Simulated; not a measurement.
# CaMgC2O6, a composed functional: a self-consistent calculation at fixed positions

Program: an electronic-structure code (development build), plane waves with its own PAW datasets. The cell is disordered. It was generated, and needn't be a real material.

## Input

Lengths are in Å, energies in eV and positions fractional. Keys for the starting density, mixing and convergence are left out.

```yaml
crystal:
  lattice:
    - [5.645047, -0.137157, 0.521442]
    - [-0.284318, 4.554394, -0.543259]
    - [-0.130183, -0.166761, 4.585691]
  atoms:
    - { symbol: Ca, position: [0.130776, 0.336943, 0.296311] }
    - { symbol: Mg, position: [0.303249, 0.848335, 0.794761] }
    - { symbol: C, position: [0.645426, 0.559753, 0.630317] }
    - { symbol: C, position: [0.562805, 0.644728, 0.219621] }
    - { symbol: O, position: [0.73416, 0.061666, 0.08602] }
    - { symbol: O, position: [0.550931, 0.298867, 0.920032] }
    - { symbol: O, position: [0.723536, 0.990744, 0.675785] }
    - { symbol: O, position: [0.492133, 0.044441, 0.375398] }
    - { symbol: O, position: [0.900491, 0.772157, 0.188463] }
    - { symbol: O, position: [0.93806, 0.535585, 0.821032] }
kpoints:
  mp_grid: { grid: [3, 4, 4], shift: [0.5, 0.5, 0.5] }
magnetization:
  spin_polarized: false
scf:
  occupations: { method: fermi_dirac }
  lower_state_search: "off"
hamiltonian:
  pseudopotentials: { kind: paw }
  xc: { exchange: pbe, correlation: pbe }
basis:
  ecutwfc: 420
```

## Result

- Free energy: -7622.5340 eV per cell, -762.2534 eV per atom (its zero depends on the PAW datasets)
- Energy extrapolated to zero smearing: -7622.4587 eV per cell
- Valence electrons: 64
- k-points at the start of the run: 24
- Spin: not polarised

Electrons near each atom are the smooth valence density's integral over a sphere (radii in Å: Ca 1.40, Mg 1.40, C 1.06, O 0.95). The spheres may overlap, only waves up to 11 Å⁻¹ are summed, and the values aren't ionic charges.

| Atom | Electrons |
|---|---|
| Ca 1 | 8.35 |
| Mg 2 | 8.76 |
| C 3 | 3.14 |
| C 4 | 3.14 |
| O 5 | 5.33 |
| O 6 | 5.40 |
| O 7 | 5.32 |
| O 8 | 5.42 |
| O 9 | 5.38 |
| O 10 | 5.40 |

Long-wave Fourier components of the smooth valence density, as the integral over the cell of the density times exp(-iG·r), in electrons:

| h k l | d, Å | Re | Im |
|---|---|---|---|
| 1 0 0 | 5.637 | -5.12 | 7.52 |
| 0 0 1 | 4.531 | 5.74 | 0.84 |
| 0 1 0 | 4.524 | 5.28 | 2.13 |
| 1 -1 0 | 3.690 | -9.21 | 0.38 |
| 1 0 1 | 3.622 | 1.57 | -0.78 |
| 0 1 -1 | 3.467 | 5.02 | 0.16 |
| 1 0 -1 | 3.447 | 1.32 | 7.41 |
| 1 1 0 | 3.386 | -8.70 | 5.21 |
| 1 -1 1 | 3.103 | 5.15 | -16.0 |
| 0 1 1 | 2.989 | -7.14 | 0.79 |
| 1 1 -1 | 2.822 | 0.95 | -4.68 |
| 2 0 0 | 2.818 | -0.54 | -1.22 |
| 1 -1 -1 | 2.668 | -8.65 | 5.82 |
| 1 1 1 | 2.614 | 11.0 | 13.0 |

This state isn't known to be the ground state.
